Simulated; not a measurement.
# GaHGeLu, a composed functional: a self-consistent calculation at fixed positions

Program: an electronic-structure code (development build), plane waves with its own PAW datasets. The cell is a known structure type with other elements put in, then strained and with its atoms displaced. It was generated, and needn't be a real material.

## Input

Lengths are in Å, energies in eV and positions fractional. Keys for the starting density, mixing and convergence are left out.

```yaml
crystal:
  lattice:
    - [2.002409, 3.47489, 0.001884]
    - [-2.007831, 3.47802, -0.00121]
    - [0.003577, 0.00045, 4.638936]
  atoms:
    - { symbol: Ga, position: [0.676002, 0.653447, 0.587929] }
    - { symbol: H, position: [0.658875, 0.657338, 0.908427] }
    - { symbol: Ge, position: [0.347035, 0.326438, 0.421987] }
    - { symbol: Lu, position: [0.991401, 0.005363, 0.992571] }
kpoints:
  mp_grid: { grid: [3, 3, 2], shift: [0, 0, 0] }
magnetization:
  spin_polarized: false
scf:
  occupations: { method: cold, width: 0.1478 }
hamiltonian:
  pseudopotentials: { kind: paw }
  xc:
    exchange: hjs_pbesol
    correlation: pbesol
    exx: { coeff: 0.152, omega: 0.282 }
basis:
  ecutwfc: 420
```

## Result

The hybrid ran on the mesh above. Its free energy and density were then corrected to a 5×5×4 mesh, by adding the change that a PBEsol run showed between the two meshes.

- Free energy: -22658.1472 eV per cell, -5664.5368 eV per atom (its zero depends on the PAW datasets)
- Valence electrons: 53
- k-points at the start of the run: 10
- Spin: not polarised

Electrons near each atom are the smooth valence density's integral over a sphere (radii in Å: Ga 1.40, H 0.66, Ge 1.40, Lu 1.40). The spheres may overlap, only waves up to 11 Å⁻¹ are summed, and the values aren't ionic charges.

| Atom | Electrons |
|---|---|
| Ga 1 | 12.62 |
| H 2 | 0.74 |
| Ge 3 | 13.17 |
| Lu 4 | 22.81 |

Long-wave Fourier components of the smooth valence density, as its integral over the cell times exp(-iG·r), in electrons:

| h k l | d, Å | Re | Im |
|---|---|---|---|
| 0 0 1 | 4.639 | 1.76 | 1.60 |
| 1 1 0 | 3.477 | 8.66 | 0.42 |
| 0 1 0 | 3.476 | 7.64 | -1.29 |
| 1 0 0 | 3.471 | 7.64 | 1.77 |
| 0 1 -1 | 2.784 | 31.9 | 1.04 |
| 1 1 1 | 2.782 | 31.6 | -0.42 |
| 1 1 -1 | 2.782 | 15.3 | -1.36 |
| 1 0 1 | 2.781 | 16.0 | 2.45 |
| 0 1 1 | 2.780 | 16.1 | 1.03 |
| 1 0 -1 | 2.777 | 32.0 | 0.35 |
| 0 0 2 | 2.320 | 22.5 | 1.64 |
| 1 2 0 | 2.008 | 27.2 | 0.67 |
| 2 1 0 | 2.005 | 27.2 | -0.17 |
| 1 -1 0 | 2.005 | 27.1 | -0.82 |

This state isn't known to be the ground state.
